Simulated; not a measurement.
# I9, a composed functional: a self-consistent calculation at fixed positions

Program: an electronic-structure code (development build), plane waves with its own PAW datasets. The cell is a known structure type with other elements put in, then strained and with its atoms displaced. It was generated, and needn't be a real material.

## Input

Lengths are in Å, energies in eV and positions fractional. Keys for the starting density, mixing and convergence are left out.

```yaml
crystal:
  lattice:
    - [4.6607, -0.043885, -0.017856]
    - [-2.368355, 4.043322, 0.014576]
    - [-0.082041, 0.029961, 21.396535]
  atoms:
    - { symbol: I, position: [0.000349, 0.994619, 0.995456] }
    - { symbol: I, position: [0.019739, 0.98069, 0.338134] }
    - { symbol: I, position: [0.688078, 0.345206, 0.667299] }
    - { symbol: I, position: [0.989532, 0.985928, 0.582663] }
    - { symbol: I, position: [0.306239, 0.65246, 0.08862] }
    - { symbol: I, position: [0.658017, 0.335739, 0.914398] }
    - { symbol: I, position: [0.34839, 0.666841, 0.754896] }
    - { symbol: I, position: [0.676487, 0.325208, 0.244137] }
    - { symbol: I, position: [0.328575, 0.647008, 0.423489] }
kpoints:
  mp_grid: { grid: [5, 5, 1], shift: [0.5, 0.5, 0.5] }
magnetization:
  spin_polarized: false
scf:
  occupations: { method: fermi_dirac }
  lower_state_search: "off"
hamiltonian:
  pseudopotentials: { kind: paw }
  xc: { exchange: slater, correlation: lyp }
basis:
  ecutwfc: 420
```

## Result

- Free energy: -65614.1112 eV per cell, -7290.4568 eV per atom (its zero depends on the PAW datasets)
- Energy extrapolated to zero smearing: -65613.8377 eV per cell
- Valence electrons: 153
- k-points at the start of the run: 13
- Spin: not polarised

Electrons near each atom are the smooth valence density's integral over a sphere (radii in Å: I 1.40). The spheres may overlap, only waves up to 11 Å⁻¹ are summed, and the values aren't ionic charges.

| Atom | Electrons |
|---|---|
| I 1 | 14.87 |
| I 2 | 14.86 |
| I 3 | 14.87 |
| I 4 | 14.93 |
| I 5 | 14.91 |
| I 6 | 14.93 |
| I 7 | 14.93 |
| I 8 | 14.91 |
| I 9 | 14.92 |

Long-wave Fourier components of the smooth valence density, as its integral over the cell times exp(-iG·r), in electrons:

| h k l | d, Å | Re | Im |
|---|---|---|---|
| 0 0 1 | 21.396 | -0.04 | 1.06 |
| 0 0 2 | 10.698 | 0.71 | 0.28 |
| 0 0 3 | 7.132 | 37.9 | -0.11 |
| 0 0 4 | 5.349 | -1.38 | 4.46 |
| 0 0 5 | 4.279 | 2.59 | 1.95 |
| 1 -1 0 | 4.065 | -0.31 | -2.37 |
| 0 1 0 | 4.021 | -2.82 | 1.91 |
| 1 -1 -1 | 4.000 | -9.41 | -0.39 |
| 1 0 0 | 3.999 | 2.59 | -0.48 |
| 1 -1 1 | 3.988 | -6.19 | -8.40 |
| 0 1 1 | 3.954 | -3.49 | -12.0 |
| 0 1 -1 | 3.950 | -9.72 | 0.87 |
| 1 0 -1 | 3.935 | -0.28 | 11.2 |
| 1 0 1 | 3.928 | -13.9 | -4.82 |

This state isn't known to be the ground state.
